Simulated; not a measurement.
# Li3GdBi2, r2SCAN: a self-consistent calculation at fixed positions

Program: an electronic-structure code (development build), plane waves with its own PAW datasets. The cell is strained, with displaced atoms. It was generated, and needn't be a real material.

## Input

Lengths are in Å, energies in eV and positions fractional. Keys for the starting density, mixing and convergence are left out.

```yaml
crystal:
  lattice:
    - [4.526429, 0.087361, -0.0331]
    - [-2.187558, 4.011544, -0.013783]
    - [-0.052515, -0.05557, 7.39208]
  atoms:
    - { symbol: Li, position: [0.370026, 0.701177, 0.626393] }
    - { symbol: Li, position: [0.637984, 0.336414, 0.372582] }
    - { symbol: Li, position: [0.981622, 0.010271, 0.507235] }
    - { symbol: Gd, position: [0.973702, 0.005438, 0.01695] }
    - { symbol: Bi, position: [0.344195, 0.666264, 0.242157] }
    - { symbol: Bi, position: [0.666018, 0.370341, 0.738233] }
kpoints:
  mp_grid: { grid: [5, 5, 3], shift: [0.0, 0.0, 0.0] }
magnetization:
  spin_polarized: false
scf:
  occupations: { method: fermi_dirac, width: 0.0365 }
  lower_state_search: standard
hamiltonian:
  pseudopotentials: { kind: paw }
  xc: r2scan
basis:
  ecutwfc: 500
```

## Result

- Free energy: -34780.2159 eV per cell, -5796.7027 eV per atom (its zero depends on the PAW datasets)
- Energy extrapolated to zero smearing: -34780.2058 eV per cell
- Valence electrons: 57
- k-points at the start of the run: 38
- Spin: not polarised

Electrons near each atom are the smooth valence density's integral over a sphere (radii in Å: Li 1.40, Gd 1.40, Bi 1.40). The spheres may overlap, only waves up to 11 Å⁻¹ are summed, and the values aren't ionic charges.

| Atom | Electrons |
|---|---|
| Li 1 | 2.83 |
| Li 2 | 2.84 |
| Li 3 | 2.54 |
| Gd 4 | 15.79 |
| Bi 5 | 13.10 |
| Bi 6 | 13.06 |

Long-wave Fourier components of the smooth valence density, as its integral over the cell times exp(-iG·r), in electrons:

| h k l | d, Å | Re | Im |
|---|---|---|---|
| 0 0 1 | 7.391 | 9.28 | -1.61 |
| 0 1 0 | 4.053 | 0.88 | 1.06 |
| 1 0 0 | 4.015 | 0.91 | 2.80 |
| 1 -1 0 | 3.888 | 5.45 | 2.12 |
| 0 0 2 | 3.696 | -5.36 | -5.18 |
| 0 1 -1 | 3.576 | -1.02 | 3.09 |
| 1 0 -1 | 3.558 | 25.3 | 1.38 |
| 0 1 1 | 3.532 | 23.4 | -2.07 |
| 1 0 1 | 3.499 | -1.72 | 0.01 |
| 1 -1 -1 | 3.448 | -3.98 | 3.06 |
| 1 -1 1 | 3.434 | 25.0 | 3.14 |
| 0 1 -2 | 2.751 | 16.7 | 0.12 |
| 1 0 -2 | 2.746 | 20.6 | 2.76 |
| 0 1 2 | 2.711 | 22.3 | -2.95 |

This state isn't known to be the ground state.
